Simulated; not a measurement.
# Cl8SbI3, a composed functional: a self-consistent calculation at fixed positions

Program: an electronic-structure code (development build), plane waves with its own PAW datasets. The cell is a slab in vacuum. It was generated, and needn't be a real material.

## Input

Lengths are in Å, energies in eV and positions fractional. Keys for the starting density, mixing and convergence are left out.

```yaml
crystal:
  lattice:
    - [10.739176, 0.0, 0.0]
    - [0.865032, -7.751395, 0.0]
    - [0.0, 0.0, 17.118696]
  atoms:
    - { symbol: Cl, position: [0.801233, 0.879394, 0.233828] }
    - { symbol: Cl, position: [0.557424, 0.073851, 0.104337] }
    - { symbol: Cl, position: [0.957184, 0.474138, 0.141407] }
    - { symbol: Cl, position: [0.403315, 0.477415, 0.196865] }
    - { symbol: Cl, position: [0.646846, 0.432346, 0.034158] }
    - { symbol: Cl, position: [0.216869, 0.561091, 0.041004] }
    - { symbol: Sb, position: [0.182346, 0.474471, 0.169754] }
    - { symbol: I, position: [0.93868, 0.991356, 0.036958] }
    - { symbol: I, position: [0.874126, 0.145389, 0.189856] }
    - { symbol: I, position: [0.489249, 0.807551, 0.148479] }
    - { symbol: Cl, position: [0.214999, 0.18899, 0.130008] }
    - { symbol: Cl, position: [0.144028, 0.773709, 0.206838] }
kpoints:
  mp_grid: { grid: [2, 3, 1], shift: [0.0, 0.5, 0.0] }
magnetization:
  spin_polarized: false
scf:
  occupations: { method: fermi_dirac }
  lower_state_search: "off"
hamiltonian:
  pseudopotentials: { kind: paw }
  xc: { exchange: r2scan, correlation: pbesol }
basis:
  ecutwfc: 500
```

## Result

- Free energy: -37816.1141 eV per cell, -3151.3428 eV per atom (its zero depends on the PAW datasets)
- Energy extrapolated to zero smearing: -37815.9326 eV per cell
- Valence electrons: 122
- k-points at the start of the run: 4
- Spin: not polarised

Electrons near each atom are the smooth valence density's integral over a sphere (radii in Å: Cl 1.28, Sb 1.40, I 1.40). The spheres may overlap, only waves up to 11 Å⁻¹ are summed, and the values aren't ionic charges.

| Atom | Electrons |
|---|---|
| Cl 1 | 6.13 |
| Cl 2 | 6.13 |
| Cl 3 | 6.18 |
| Cl 4 | 6.21 |
| Cl 5 | 6.01 |
| Cl 6 | 6.25 |
| Sb 7 | 13.08 |
| I 8 | 14.90 |
| I 9 | 14.83 |
| I 10 | 14.91 |
| Cl 11 | 6.24 |
| Cl 12 | 6.21 |

Long-wave Fourier components of the smooth valence density, as the integral over the cell of the density times exp(-iG·r), in electrons:

| h k l | d, Å | Re | Im |
|---|---|---|---|
| 0 0 1 | 17.119 | 72.1 | -82.9 |
| 1 0 0 | 10.673 | 15.4 | -2.69 |
| 1 0 1 | 9.057 | 3.82 | -9.63 |
| 1 0 -1 | 9.057 | 13.5 | 7.29 |
| 0 0 2 | 8.559 | -14.3 | -77.8 |
| 0 1 0 | 7.751 | 6.35 | 0.81 |
| 0 1 1 | 7.061 | 6.16 | -3.88 |
| 0 1 -1 | 7.061 | 3.01 | 0.83 |
| 1 0 2 | 6.677 | -7.75 | 1.47 |
| 1 0 -2 | 6.677 | 7.91 | 8.67 |
| 1 1 0 | 6.631 | 15.8 | 15.2 |
| 1 1 1 | 6.184 | 20.1 | 2.42 |
| 1 1 -1 | 6.184 | 2.07 | 12.0 |
| 1 -1 0 | 5.965 | 1.05 | 42.0 |

This state isn't known to be the ground state.
